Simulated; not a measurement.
# S8PbMo6, PBE: a self-consistent calculation at fixed positions

Program: an electronic-structure code (development build), plane waves with its own PAW datasets. The cell matches entry 1537987 of the Crystallography Open Database, at 0.993 times its volume per atom.

## Input

Lengths are in Å, energies in eV and positions fractional. Keys for the starting density, mixing and convergence are left out.

```yaml
crystal:
  lattice:
    - [4.58744, 2.648556, 3.804413]
    - [-4.58744, 2.648556, 3.804413]
    - [0.0, -5.297122, 3.804413]
  atoms:
    - { symbol: S, position: [0.243, 0.243, 0.243] }
    - { symbol: S, position: [0.757, 0.757, 0.757] }
    - { symbol: S, position: [0.3827, 0.1233, 0.7435] }
    - { symbol: S, position: [0.7435, 0.3827, 0.1233] }
    - { symbol: S, position: [0.1233, 0.7435, 0.3827] }
    - { symbol: S, position: [0.6173, 0.8767, 0.2565] }
    - { symbol: S, position: [0.2565, 0.6173, 0.8767] }
    - { symbol: S, position: [0.8767, 0.2565, 0.6173] }
    - { symbol: Pb, position: [0.0, 0.0, 0.0] }
    - { symbol: Mo, position: [0.228, 0.4144, 0.5627] }
    - { symbol: Mo, position: [0.5627, 0.228, 0.4144] }
    - { symbol: Mo, position: [0.4144, 0.5627, 0.228] }
    - { symbol: Mo, position: [0.772, 0.5856, 0.4373] }
    - { symbol: Mo, position: [0.4373, 0.772, 0.5856] }
    - { symbol: Mo, position: [0.5856, 0.4373, 0.772] }
kpoints:
  mp_grid: { grid: [3, 3, 3], shift: [0.5, 0.5, 0.5] }
magnetization:
  spin_polarized: false
scf:
  occupations: { method: fermi_dirac }
  lower_state_search: "off"
hamiltonian:
  pseudopotentials: { kind: paw }
  xc: pbe
basis:
  ecutwfc: 420
```

## Result

- Free energy: -48869.3791 eV per cell, -3257.9586 eV per atom (its zero depends on the PAW datasets)
- Energy extrapolated to zero smearing: -48869.2351 eV per cell
- Valence electrons: 146
- k-points at the start of the run: 6
- Spin: not polarised

Electrons near each atom are the smooth valence density's integral over a sphere (radii in Å: S 1.32, Pb 1.40, Mo 1.40). The spheres may overlap, only waves up to 11 Å⁻¹ are summed, and the values aren't ionic charges.

| Atom | Electrons |
|---|---|
| S 1 | 5.61 |
| S 2 | 5.61 |
| S 3 | 5.52 |
| S 4 | 5.52 |
| S 5 | 5.52 |
| S 6 | 5.52 |
| S 7 | 5.52 |
| S 8 | 5.52 |
| Pb 9 | 11.84 |
| Mo 10 | 13.00 |
| Mo 11 | 13.00 |
| Mo 12 | 13.00 |
| Mo 13 | 13.00 |
| Mo 14 | 13.00 |
| Mo 15 | 13.00 |

Long-wave Fourier components of the smooth valence density, as its integral over the cell times exp(-iG·r), in electrons:

| h k l | d, Å | Re | Im |
|---|---|---|---|
| 0 0 1 | 6.521 | -28.4 | 0.00 |
| 0 1 0 | 6.521 | -28.4 | 0.00 |
| 1 0 0 | 6.521 | -28.4 | 0.00 |
| 0 1 1 | 4.635 | 18.2 | 0.00 |
| 1 0 1 | 4.635 | 18.2 | 0.00 |
| 1 1 0 | 4.635 | 18.2 | 0.00 |
| 0 1 -1 | 4.587 | 17.0 | 0.00 |
| 1 0 -1 | 4.587 | 17.0 | 0.00 |
| 1 -1 0 | 4.587 | 17.0 | 0.00 |
| 1 1 1 | 3.804 | 23.7 | 0.00 |
| 1 1 -1 | 3.752 | 12.5 | 0.00 |
| 1 -1 1 | 3.752 | 12.5 | 0.00 |
| 1 -1 -1 | 3.752 | 12.5 | 0.00 |
| 0 0 2 | 3.260 | 0.56 | 0.00 |

This state isn't known to be the ground state.
